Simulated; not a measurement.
# Se4Au2O10, r2SCAN: a self-consistent calculation at fixed positions

Program: an electronic-structure code (development build), plane waves with its own PAW datasets. The cell is a known structure type with other elements put in, at an estimated volume, with no exact symmetry. It was generated, and needn't be a real material.

## Input

Lengths are in Å, energies in eV and positions fractional. Keys for the starting density, mixing and convergence are left out.

```yaml
crystal:
  lattice:
    - [0.06202073, 5.65578042, 0.01661299]
    - [6.16388308, -2.75973743, 0.03041784]
    - [2.20424518, 0.00422083, -6.86299239]
  atoms:
    - { symbol: Se, position: [0.437068, 0.713286, 0.308943] }
    - { symbol: Se, position: [0.73511, 0.270646, 0.180618] }
    - { symbol: Se, position: [0.573086, 0.308252, 0.678659] }
    - { symbol: Se, position: [0.290983, 0.713974, 0.795655] }
    - { symbol: Au, position: [0.026006, 0.004291, 0.51841] }
    - { symbol: Au, position: [6.8e-05, 0.990022, 0.011276] }
    - { symbol: O, position: [0.636271, 0.73664, 0.511615] }
    - { symbol: O, position: [0.873972, 0.25726, 0.985599] }
    - { symbol: O, position: [0.330492, 0.250352, 0.488554] }
    - { symbol: O, position: [0.07404, 0.741603, 0.991998] }
    - { symbol: O, position: [0.450492, 0.015764, 0.22475] }
    - { symbol: O, position: [0.55616, 0.005873, 0.762049] }
    - { symbol: O, position: [0.640082, 0.756498, 0.119495] }
    - { symbol: O, position: [0.925981, 0.261652, 0.363081] }
    - { symbol: O, position: [0.363655, 0.263999, 0.860186] }
    - { symbol: O, position: [0.090784, 0.756675, 0.613841] }
kpoints:
  mp_grid: { grid: [4, 3, 3], shift: [0.0, 0.5, 0.0] }
magnetization:
  spin_polarized: false
scf:
  occupations: { method: fermi_dirac }
  lower_state_search: "off"
hamiltonian:
  pseudopotentials: { kind: paw }
  xc: r2scan
basis:
  ecutwfc: 500
```

## Result

- Free energy: -53903.7410 eV per cell, -3368.9838 eV per atom (its zero depends on the PAW datasets)
- Energy extrapolated to zero smearing: -53903.6835 eV per cell
- Valence electrons: 162
- k-points at the start of the run: 19
- Spin: not polarised

Electrons near each atom are the smooth valence density's integral over a sphere (radii in Å: Se 1.40, Au 1.40, O 0.95). The spheres may overlap, only waves up to 11 Å⁻¹ are summed, and the values aren't ionic charges.

| Atom | Electrons |
|---|---|
| Se 1 | 15.89 |
| Se 2 | 16.68 |
| Se 3 | 15.81 |
| Se 4 | 15.42 |
| Au 5 | 18.54 |
| Au 6 | 18.08 |
| O 7 | 5.61 |
| O 8 | 5.81 |
| O 9 | 5.74 |
| O 10 | 5.65 |
| O 11 | 5.73 |
| O 12 | 5.65 |
| O 13 | 5.81 |
| O 14 | 5.76 |
| O 15 | 5.79 |
| O 16 | 5.85 |

Long-wave Fourier components of the smooth valence density, as its integral over the cell times exp(-iG·r), in electrons:

| h k l | d, Å | Re | Im |
|---|---|---|---|
| 0 0 1 | 6.877 | 0.01 | 1.83 |
| 0 1 0 | 5.909 | 29.3 | 0.13 |
| 0 1 1 | 5.343 | 1.13 | -1.99 |
| 1 0 0 | 5.146 | -3.23 | -0.82 |
| 1 -1 0 | 5.056 | -2.00 | -0.61 |
| 1 0 1 | 4.393 | 29.3 | 5.24 |
| 1 -1 -1 | 4.361 | -35.8 | -0.52 |
| 0 1 -1 | 3.936 | 4.23 | 1.96 |
| 1 0 -1 | 3.893 | -8.35 | 7.36 |
| 1 -1 1 | 3.837 | 7.36 | 3.63 |
| 0 1 2 | 3.456 | 13.0 | -5.35 |
| 0 0 2 | 3.438 | 1.92 | -8.00 |
| 1 1 1 | 3.280 | -22.0 | 8.21 |
| 1 1 0 | 3.267 | 48.1 | -3.17 |

This state isn't known to be the ground state.
